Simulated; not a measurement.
# I5Pt, B3LYP5: a self-consistent calculation at fixed positions

Program: an electronic-structure code (development build), plane waves with its own PAW datasets. The cell is a known structure type with other elements put in, at an estimated volume. It was generated, and needn't be a real material.

## Input

Lengths are in Å, energies in eV and positions fractional. Keys for the starting density, mixing and convergence are left out.

```yaml
crystal:
  lattice:
    - [0.0, 4.763451, 4.763451]
    - [4.763451, 0.0, 4.763451]
    - [4.763451, 4.763451, 0.0]
  atoms:
    - { symbol: I, position: [0.625, 0.625, 0.625] }
    - { symbol: I, position: [0.125, 0.625, 0.625] }
    - { symbol: I, position: [0.625, 0.625, 0.125] }
    - { symbol: I, position: [0.625, 0.125, 0.625] }
    - { symbol: Pt, position: [0.0, 0.0, 0.0] }
    - { symbol: I, position: [0.25, 0.25, 0.25] }
kpoints:
  mp_grid: { grid: [2, 2, 2], shift: [0, 0, 0] }
magnetization:
  spin_polarized: false
scf:
  occupations: { method: fermi_dirac }
hamiltonian:
  pseudopotentials: { kind: paw }
  xc: b3lyp5
basis:
  ecutwfc: 420
```

## Result

The hybrid ran on the mesh above. Its free energy and density were then corrected to a 3×3×3 mesh, by adding the change that a BLYP run showed between the two meshes.

- Free energy: -50133.7707 eV per cell, -8355.6285 eV per atom (its zero depends on the PAW datasets)
- Valence electrons: 103
- k-points at the start of the run: 3
- Spin: not polarised

Electrons near each atom are the smooth valence density's integral over a sphere (radii in Å: I 1.40, Pt 1.40). The spheres may overlap, only waves up to 11 Å⁻¹ are summed, and the values aren't ionic charges.

| Atom | Electrons |
|---|---|
| I 1 | 14.93 |
| I 2 | 14.93 |
| I 3 | 14.93 |
| I 4 | 14.93 |
| Pt 5 | 16.53 |
| I 6 | 15.02 |

Long-wave Fourier components of the smooth valence density, as its integral over the cell times exp(-iG·r), in electrons:

| h k l | d, Å | Re | Im |
|---|---|---|---|
| 0 0 1 | 5.500 | -4.73 | 5.67 |
| 0 1 0 | 5.500 | -4.73 | 5.67 |
| 1 0 0 | 5.500 | -4.73 | 5.67 |
| 1 1 1 | 5.500 | -4.73 | -5.67 |
| 0 1 1 | 4.763 | 0.95 | 0.00 |
| 1 0 1 | 4.763 | 0.95 | 0.00 |
| 1 1 0 | 4.763 | 0.95 | 0.00 |
| 0 1 -1 | 3.368 | 23.0 | 0.00 |
| 1 0 -1 | 3.368 | 23.0 | 0.00 |
| 1 1 2 | 3.368 | 23.0 | 0.00 |
| 1 2 1 | 3.368 | 23.0 | 0.00 |
| 1 -1 0 | 3.368 | 23.0 | 0.00 |
| 2 1 1 | 3.368 | 23.0 | 0.00 |
| 0 1 2 | 2.873 | 24.2 | 23.4 |

This state isn't known to be the ground state.
